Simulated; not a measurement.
# Ir5Eu, PBE: a self-consistent calculation at fixed positions

Program: an electronic-structure code (development build), plane waves with its own PAW datasets. The cell is disordered. It was generated, and needn't be a real material.

## Input

Lengths are in Å, energies in eV and positions fractional. Keys for the starting density, mixing and convergence are left out.

```yaml
crystal:
  lattice:
    - [4.410101, -0.191967, -0.538446]
    - [0.649662, 5.32324, 0.40197]
    - [0.27471, 0.432919, 5.101083]
  atoms:
    - { symbol: Ir, position: [0.066712, 0.242571, 0.303592] }
    - { symbol: Ir, position: [0.785075, 0.462035, 0.856495] }
    - { symbol: Eu, position: [0.711676, 0.992445, 0.718523] }
    - { symbol: Ir, position: [0.247597, 0.651363, 0.647616] }
    - { symbol: Ir, position: [0.2507, 0.854227, 0.098659] }
    - { symbol: Ir, position: [0.778614, 0.675581, 0.310808] }
kpoints:
  mp_grid: { grid: [4, 4, 4], shift: [0.5, 0.5, 0.5] }
magnetization:
  spin_polarized: false
scf:
  occupations: { method: fermi_dirac }
  lower_state_search: "off"
hamiltonian:
  pseudopotentials: { kind: paw }
  xc: pbe
basis:
  ecutwfc: 420
```

## Result

- Free energy: -68433.8703 eV per cell, -11405.6451 eV per atom (its zero depends on the PAW datasets)
- Energy extrapolated to zero smearing: -68433.4352 eV per cell
- Valence electrons: 102
- k-points at the start of the run: 32
- Spin: not polarised

Electrons near each atom are the smooth valence density's integral over a sphere (radii in Å: Ir 1.40, Eu 1.40). The spheres may overlap, only waves up to 11 Å⁻¹ are summed, and the values aren't ionic charges.

| Atom | Electrons |
|---|---|
| Ir 1 | 15.77 |
| Ir 2 | 15.97 |
| Eu 3 | 14.96 |
| Ir 4 | 15.94 |
| Ir 5 | 15.92 |
| Ir 6 | 16.01 |

Long-wave Fourier components of the smooth valence density, as its integral over the cell times exp(-iG·r), in electrons:

| h k l | d, Å | Re | Im |
|---|---|---|---|
| 0 1 0 | 5.287 | -5.33 | 18.5 |
| 0 0 1 | 5.039 | -0.79 | 1.14 |
| 1 0 0 | 4.421 | 14.3 | 6.42 |
| 0 1 1 | 4.004 | 0.41 | -3.31 |
| 1 1 0 | 3.535 | 0.24 | -15.0 |
| 1 0 -1 | 3.470 | 8.20 | 11.6 |
| 0 1 -1 | 3.373 | 4.17 | 2.90 |
| 1 -1 0 | 3.264 | -10.6 | 3.26 |
| 1 0 1 | 3.194 | -12.0 | -11.5 |
| 1 -1 -1 | 2.975 | -0.83 | 2.34 |
| 1 1 1 | 2.960 | -13.7 | -0.83 |
| 1 1 -1 | 2.832 | 25.9 | -22.4 |
| 0 2 0 | 2.644 | -2.79 | -2.69 |
| 1 -1 1 | 2.552 | -13.2 | -29.2 |

This state isn't known to be the ground state.
